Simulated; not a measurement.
# SiRh4Nb3, r2SCAN: a self-consistent calculation at fixed positions

Program: an electronic-structure code (development build), plane waves with its own PAW datasets. The system is an isolated atom, molecule or cluster in a periodic box.

## Input

Lengths are in Å, energies in eV and positions fractional. Keys for the starting density, mixing and convergence are left out.

```yaml
crystal:
  lattice:
    - [13.56387, 0.0, 0.0]
    - [0.0, 14.189301, 0.0]
    - [0.0, 0.0, 13.111157]
  atoms:
    - { symbol: Si, position: [0.510379002, 0.484942612, 0.477400247] }
    - { symbol: Rh, position: [0.656060025, 0.565742471, 0.438537793] }
    - { symbol: Nb, position: [0.647548765, 0.358118031, 0.419409809] }
    - { symbol: Nb, position: [0.48516831, 0.671220089, 0.515296796] }
    - { symbol: Rh, position: [0.490578669, 0.328779911, 0.579748532] }
    - { symbol: Rh, position: [0.343939975, 0.52326358, 0.452188681] }
    - { symbol: Nb, position: [0.425868139, 0.350216861, 0.355815829] }
    - { symbol: Rh, position: [0.421850231, 0.504245682, 0.644184171] }
kpoints:
  mp_grid: { grid: [1, 1, 1], shift: [0.0, 0.0, 0.0] }
magnetization:
  spin_polarized: false
scf:
  occupations: { method: fermi_dirac, width: 0.0195 }
  lower_state_search: "off"
hamiltonian:
  pseudopotentials: { kind: paw }
  xc: r2scan
basis:
  ecutwfc: 500
```

## Result

- Free energy: -39965.6750 eV per cell, -4995.7094 eV per atom (its zero depends on the PAW datasets)
- Energy extrapolated to zero smearing: -39965.6523 eV per cell
- Valence electrons: 111
- k-points at the start of the run: 1
- Spin: not polarised

Electrons near each atom are the smooth valence density's integral over a sphere (radii in Å: Si 1.40, Rh 1.40, Nb 1.40). The spheres may overlap, only waves up to 11 Å⁻¹ are summed, and the values aren't ionic charges.

| Atom | Electrons |
|---|---|
| Si 1 | 3.66 |
| Rh 2 | 16.03 |
| Nb 3 | 10.97 |
| Nb 4 | 10.94 |
| Rh 5 | 15.91 |
| Rh 6 | 16.03 |
| Nb 7 | 10.95 |
| Rh 8 | 15.96 |

Long-wave Fourier components of the smooth valence density, as its integral over the cell times exp(-iG·r), in electrons:

| h k l | d, Å | Re | Im |
|---|---|---|---|
| 0 1 0 | 14.189 | -81.4 | -14.2 |
| 1 0 0 | 13.564 | -84.6 | -5.30 |
| 0 0 1 | 13.111 | -90.6 | -5.18 |
| 1 1 0 | 9.805 | 59.6 | 19.6 |
| 1 -1 0 | 9.805 | 59.6 | -6.70 |
| 0 1 1 | 9.630 | 62.8 | 11.1 |
| 0 1 -1 | 9.630 | 69.6 | 5.03 |
| 1 0 1 | 9.427 | 76.4 | 0.33 |
| 1 0 -1 | 9.427 | 60.2 | 3.40 |
| 1 1 1 | 7.852 | -53.6 | -8.11 |
| 1 1 -1 | 7.852 | -43.2 | -14.2 |
| 1 -1 1 | 7.852 | -56.0 | 5.36 |
| 1 -1 -1 | 7.852 | -37.3 | 3.51 |
| 0 2 0 | 7.095 | 24.1 | 8.86 |

This state isn't known to be the ground state.
